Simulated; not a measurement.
# Si2Zn2Tb, r2SCAN: a self-consistent calculation at fixed positions

Program: an electronic-structure code (development build), plane waves with its own PAW datasets. The cell is a known structure type with other elements put in, then strained and with its atoms displaced. It was generated, and needn't be a real material.

## Input

Lengths are in Å, energies in eV and positions fractional. Keys for the starting density, mixing and convergence are left out.

```yaml
crystal:
  lattice:
    - [0.043779, 4.177903, -0.019688]
    - [4.290815, 0.043779, -0.035499]
    - [2.209019, 2.13398, -4.984951]
  atoms:
    - { symbol: Si, position: [0.391166, 0.388869, 0.22893] }
    - { symbol: Si, position: [0.591814, 0.630975, 0.747463] }
    - { symbol: Zn, position: [0.740283, 0.251451, 0.510408] }
    - { symbol: Zn, position: [0.237434, 0.747957, 0.499969] }
    - { symbol: Tb, position: [0.984909, 0.000885, 0.003271] }
kpoints:
  mp_grid: { grid: [5, 5, 4], shift: [0.5, 0.0, 0.5] }
magnetization:
  spin_polarized: false
scf:
  occupations: { method: fermi_dirac }
  lower_state_search: standard
hamiltonian:
  pseudopotentials: { kind: paw }
  xc: r2scan
basis:
  ecutwfc: 500
```

## Result

- Free energy: -17882.7386 eV per cell, -3576.5477 eV per atom (its zero depends on the PAW datasets)
- Energy extrapolated to zero smearing: -17882.6415 eV per cell
- Valence electrons: 51
- k-points at the start of the run: 50
- Spin: not polarised

Electrons near each atom are the smooth valence density's integral over a sphere (radii in Å: Si 1.40, Zn 1.40, Tb 1.40). The spheres may overlap, only waves up to 11 Å⁻¹ are summed, and the values aren't ionic charges.

| Atom | Electrons |
|---|---|
| Si 1 | 3.52 |
| Si 2 | 3.60 |
| Zn 3 | 11.57 |
| Zn 4 | 11.58 |
| Tb 5 | 16.81 |

Long-wave Fourier components of the smooth valence density, as its integral over the cell times exp(-iG·r), in electrons:

| h k l | d, Å | Re | Im |
|---|---|---|---|
| 0 0 1 | 4.957 | -5.02 | 0.37 |
| 0 1 1 | 3.961 | 11.8 | -0.42 |
| 0 1 0 | 3.913 | 10.8 | 0.10 |
| 1 0 1 | 3.862 | 10.5 | 0.67 |
| 1 0 0 | 3.837 | 10.7 | 1.14 |
| 1 1 1 | 3.024 | -3.17 | 0.28 |
| 1 -1 0 | 2.962 | -3.37 | 0.24 |
| 0 1 2 | 2.639 | 10.2 | -0.33 |
| 1 0 2 | 2.603 | 12.5 | 0.76 |
| 1 1 2 | 2.603 | 25.7 | 0.58 |
| 0 1 -1 | 2.597 | 10.8 | 0.02 |
| 1 0 -1 | 2.580 | 11.2 | 1.21 |
| 1 1 0 | 2.561 | 25.6 | 2.00 |
| 1 -1 -1 | 2.548 | 25.5 | 2.76 |

This state isn't known to be the ground state.
